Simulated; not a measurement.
# SmGa6C3H3, a composed functional: a self-consistent calculation at fixed positions

Program: an electronic-structure code (development build), plane waves with its own PAW datasets. The cell is a known structure type with other elements put in, at an estimated volume. It was generated, and needn't be a real material.

## Input

Lengths are in Å, energies in eV and positions fractional. Keys for the starting density, mixing and convergence are left out.

```yaml
crystal:
  lattice:
    - [6.031354, 3.482198, 1.533628]
    - [-6.031354, 3.482198, 1.533628]
    - [0.0, -6.964408, 1.533628]
  atoms:
    - { symbol: Sm, position: [0.8458, 0.8457, 0.8458] }
    - { symbol: Ga, position: [0.9631, 0.5658, 0.9631] }
    - { symbol: Ga, position: [0.9631, 0.9631, 0.5658] }
    - { symbol: Ga, position: [0.5658, 0.9631, 0.9631] }
    - { symbol: Ga, position: [0.2575, 0.514, 0.2575] }
    - { symbol: Ga, position: [0.2575, 0.2575, 0.514] }
    - { symbol: Ga, position: [0.514, 0.2575, 0.2575] }
    - { symbol: C, position: [0.2319, 0.6942, 0.2319] }
    - { symbol: C, position: [0.2319, 0.2319, 0.6942] }
    - { symbol: C, position: [0.6942, 0.2319, 0.2319] }
    - { symbol: H, position: [0.468779, 0.984352, 0.468779] }
    - { symbol: H, position: [0.468779, 0.468779, 0.984351] }
    - { symbol: H, position: [0.984352, 0.468779, 0.468779] }
kpoints:
  mp_grid: { grid: [4, 4, 4], shift: [0.0, 0.0, 0.0] }
magnetization:
  spin_polarized: false
scf:
  occupations: { method: fermi_dirac }
  lower_state_search: "off"
hamiltonian:
  pseudopotentials: { kind: paw }
  xc:
    exchange: { pbe: { weight: 1.0, kappa: 0.708, mu: 0.1086 } }
    correlation: pbe
basis:
  ecutwfc: 420
```

## Result

- Free energy: -31235.3181 eV per cell, -2402.7168 eV per atom (its zero depends on the PAW datasets)
- Energy extrapolated to zero smearing: -31234.8824 eV per cell
- Valence electrons: 109
- k-points at the start of the run: 24
- Spin: not polarised

Electrons near each atom are the smooth valence density's integral over a sphere (radii in Å: Sm 1.40, Ga 1.40, C 1.06, H 0.66). The spheres may overlap, only waves up to 11 Å⁻¹ are summed, and the values aren't ionic charges.

| Atom | Electrons |
|---|---|
| Sm 1 | 13.94 |
| Ga 2 | 13.33 |
| Ga 3 | 13.33 |
| Ga 4 | 13.33 |
| Ga 5 | 13.26 |
| Ga 6 | 13.27 |
| Ga 7 | 13.27 |
| C 8 | 5.41 |
| C 9 | 5.41 |
| C 10 | 5.41 |
| H 11 | 0.68 |
| H 12 | 0.68 |
| H 13 | 0.68 |

Long-wave Fourier components of the smooth valence density, as its integral over the cell times exp(-iG·r), in electrons:

| h k l | d, Å | Re | Im |
|---|---|---|---|
| 0 1 -1 | 6.031 | 12.9 | 0.01 |
| 1 -1 0 | 6.031 | 12.9 | -0.01 |
| 1 0 -1 | 6.031 | 12.9 | 0.00 |
| 0 0 1 | 4.211 | 4.59 | -5.39 |
| 1 0 0 | 4.211 | 4.59 | -5.39 |
| 0 1 0 | 4.211 | 4.59 | -5.38 |
| 1 -2 1 | 3.482 | -17.0 | -1.37 |
| 2 -1 -1 | 3.482 | -17.0 | 1.36 |
| 1 1 -2 | 3.482 | -17.0 | -1.36 |
| 1 -1 1 | 3.453 | -27.7 | 18.7 |
| 1 1 -1 | 3.453 | -27.7 | 18.7 |
| 1 -1 -1 | 3.453 | -27.7 | -18.7 |
| 0 2 -2 | 3.016 | 22.5 | 0.01 |
| 2 -2 0 | 3.016 | 22.5 | -0.01 |

This state isn't known to be the ground state.
